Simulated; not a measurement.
# Ti4Se8, r2SCAN: a self-consistent calculation at fixed positions

Program: an electronic-structure code (development build), plane waves with its own PAW datasets. The cell is a slab in vacuum. It was generated, and needn't be a real material.

## Input

Lengths are in Å, energies in eV and positions fractional. Keys for the starting density, mixing and convergence are left out.

```yaml
crystal:
  lattice:
    - [3.605798, 0.0, 0.0]
    - [-0.150787, -6.054876, 0.0]
    - [0.0, 0.0, 20.164267]
  atoms:
    - { symbol: Ti, position: [0.750442, 0.9988, 0.078006] }
    - { symbol: Ti, position: [0.22168, 0.002407, 0.203793] }
    - { symbol: Ti, position: [0.658149, 0.985598, 0.357295] }
    - { symbol: Ti, position: [0.146324, 0.030174, 0.50238] }
    - { symbol: Se, position: [0.256536, 0.248024, 0.022522] }
    - { symbol: Se, position: [0.718454, 0.275426, 0.165087] }
    - { symbol: Se, position: [0.226682, 0.261474, 0.314886] }
    - { symbol: Se, position: [0.62944, 0.25389, 0.461098] }
    - { symbol: Se, position: [0.186734, 0.714029, 0.120714] }
    - { symbol: Se, position: [0.674089, 0.758717, 0.250412] }
    - { symbol: Se, position: [0.166379, 0.749248, 0.402638] }
    - { symbol: Se, position: [0.638609, 0.751235, 0.544905] }
kpoints:
  mp_grid: { grid: [5, 3, 1], shift: [0.5, 0.5, 0.0] }
magnetization:
  spin_polarized: false
scf:
  occupations: { method: gaussian, width: 0.0763 }
  lower_state_search: "off"
hamiltonian:
  pseudopotentials: { kind: paw }
  xc: r2scan
basis:
  ecutwfc: 500
```

## Result

- Free energy: -53854.3270 eV per cell, -4487.8606 eV per atom (its zero depends on the PAW datasets)
- Energy extrapolated to zero smearing: -53854.3267 eV per cell
- Valence electrons: 176
- k-points at the start of the run: 8
- Spin: not polarised

Electrons near each atom are the smooth valence density's integral over a sphere (radii in Å: Ti 1.40, Se 1.40). The spheres may overlap, only waves up to 11 Å⁻¹ are summed, and the values aren't ionic charges.

| Atom | Electrons |
|---|---|
| Ti 1 | 10.82 |
| Ti 2 | 11.03 |
| Ti 3 | 10.95 |
| Ti 4 | 10.88 |
| Se 5 | 14.93 |
| Se 6 | 15.13 |
| Se 7 | 15.05 |
| Se 8 | 15.23 |
| Se 9 | 15.15 |
| Se 10 | 15.17 |
| Se 11 | 15.13 |
| Se 12 | 14.92 |

Long-wave Fourier components of the smooth valence density, as its integral over the cell times exp(-iG·r), in electrons:

| h k l | d, Å | Re | Im |
|---|---|---|---|
| 0 0 1 | 20.164 | -20.0 | -91.6 |
| 0 0 2 | 10.082 | 19.7 | -13.2 |
| 0 0 3 | 6.721 | -21.7 | -18.8 |
| 0 1 0 | 6.055 | 34.9 | -1.22 |
| 0 1 1 | 5.799 | -9.08 | -33.8 |
| 0 1 -1 | 5.799 | -4.90 | 1.82 |
| 0 1 2 | 5.191 | 13.1 | -8.30 |
| 0 1 -2 | 5.191 | -2.29 | -7.74 |
| 0 0 4 | 5.041 | 7.62 | -8.08 |
| 0 1 3 | 4.499 | -13.9 | -16.6 |
| 0 1 -3 | 4.499 | 6.77 | -8.86 |
| 0 0 5 | 4.033 | -4.88 | 5.78 |
| 0 1 4 | 3.874 | 12.3 | -21.6 |
| 0 1 -4 | 3.874 | -1.41 | -11.5 |

This state isn't known to be the ground state.
